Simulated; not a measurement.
# Li12In8, a composed functional: a self-consistent calculation at fixed positions

Program: an electronic-structure code (development build), plane waves with its own PAW datasets. The cell is strained, with displaced atoms. It was generated, and needn't be a real material.

## Input

Lengths are in Å, energies in eV and positions fractional. Keys for the starting density, mixing and convergence are left out.

```yaml
crystal:
  lattice:
    - [4.821502, 2.803798, -5.032201]
    - [-4.380573, 7.735672, 0.049091]
    - [2.294987, 1.379057, 4.907588]
  atoms:
    - { symbol: Li, position: [0.016756, 0.989998, 0.978319] }
    - { symbol: Li, position: [0.011084, 0.481507, 0.012522] }
    - { symbol: Li, position: [0.526116, 0.257065, 0.495401] }
    - { symbol: Li, position: [0.485785, 0.785299, 0.481791] }
    - { symbol: Li, position: [0.094625, 0.270879, 0.275153] }
    - { symbol: Li, position: [0.057954, 0.742771, 0.34031] }
    - { symbol: Li, position: [0.602337, 0.048235, 0.806073] }
    - { symbol: Li, position: [0.600179, 0.482816, 0.80735] }
    - { symbol: Li, position: [0.38381, 0.988664, 0.156404] }
    - { symbol: Li, position: [0.38446, 0.511316, 0.18419] }
    - { symbol: Li, position: [0.973176, 0.202497, 0.708491] }
    - { symbol: Li, position: [0.90499, 0.763791, 0.677989] }
    - { symbol: In, position: [0.187347, 0.965758, 0.597195] }
    - { symbol: In, position: [0.20194, 0.533521, 0.63243] }
    - { symbol: In, position: [0.677806, 0.246005, 0.086668] }
    - { symbol: In, position: [0.674678, 0.746354, 0.063275] }
    - { symbol: In, position: [0.313001, 0.251576, 0.885641] }
    - { symbol: In, position: [0.31518, 0.72426, 0.950798] }
    - { symbol: In, position: [0.788258, 0.985176, 0.416896] }
    - { symbol: In, position: [0.773041, 0.499982, 0.40266] }
kpoints:
  mp_grid: { grid: [3, 2, 4], shift: [0.0, 0.5, 0.0] }
magnetization:
  spin_polarized: false
scf:
  occupations: { method: fermi_dirac }
  lower_state_search: "off"
hamiltonian:
  pseudopotentials: { kind: paw }
  xc: { exchange: r2scan, correlation: pbesol }
basis:
  ecutwfc: 500
```

## Result

- Free energy: -47435.9579 eV per cell, -2371.7979 eV per atom (its zero depends on the PAW datasets)
- Energy extrapolated to zero smearing: -47435.8962 eV per cell
- Valence electrons: 140
- k-points at the start of the run: 12
- Spin: not polarised

Electrons near each atom are the smooth valence density's integral over a sphere (radii in Å: Li 1.40, In 1.40). The spheres may overlap, only waves up to 11 Å⁻¹ are summed, and the values aren't ionic charges.

| Atom | Electrons |
|---|---|
| Li 1 | 2.59 |
| Li 2 | 2.55 |
| Li 3 | 2.60 |
| Li 4 | 2.59 |
| Li 5 | 2.55 |
| Li 6 | 2.84 |
| Li 7 | 2.82 |
| Li 8 | 2.75 |
| Li 9 | 2.72 |
| Li 10 | 2.92 |
| Li 11 | 2.75 |
| Li 12 | 2.80 |
| In 13 | 11.58 |
| In 14 | 11.65 |
| In 15 | 11.64 |
| In 16 | 11.60 |
| In 17 | 11.62 |
| In 18 | 11.80 |
| In 19 | 11.59 |
| In 20 | 11.51 |

Long-wave Fourier components of the smooth valence density, as its integral over the cell times exp(-iG·r), in electrons:

| h k l | d, Å | Re | Im |
|---|---|---|---|
| 0 1 0 | 8.888 | -1.14 | 5.29 |
| 1 0 0 | 7.306 | -5.92 | -0.76 |
| 1 1 0 | 5.669 | 6.12 | 4.09 |
| 1 -1 0 | 5.619 | -0.36 | 0.10 |
| 0 0 1 | 5.436 | 3.87 | 3.41 |
| 1 0 -1 | 4.947 | -53.1 | -6.58 |
| 0 1 1 | 4.677 | -2.68 | -2.73 |
| 0 1 -1 | 4.599 | -4.88 | -3.39 |
| 0 2 0 | 4.444 | -1.24 | -1.33 |
| 1 -1 -1 | 4.343 | 0.18 | 2.65 |
| 1 1 -1 | 4.303 | 2.85 | -1.80 |
| 1 0 1 | 3.944 | 10.4 | -0.49 |
| 1 2 0 | 3.812 | 16.3 | 3.38 |
| 1 -2 0 | 3.782 | 21.4 | -0.34 |

This state isn't known to be the ground state.
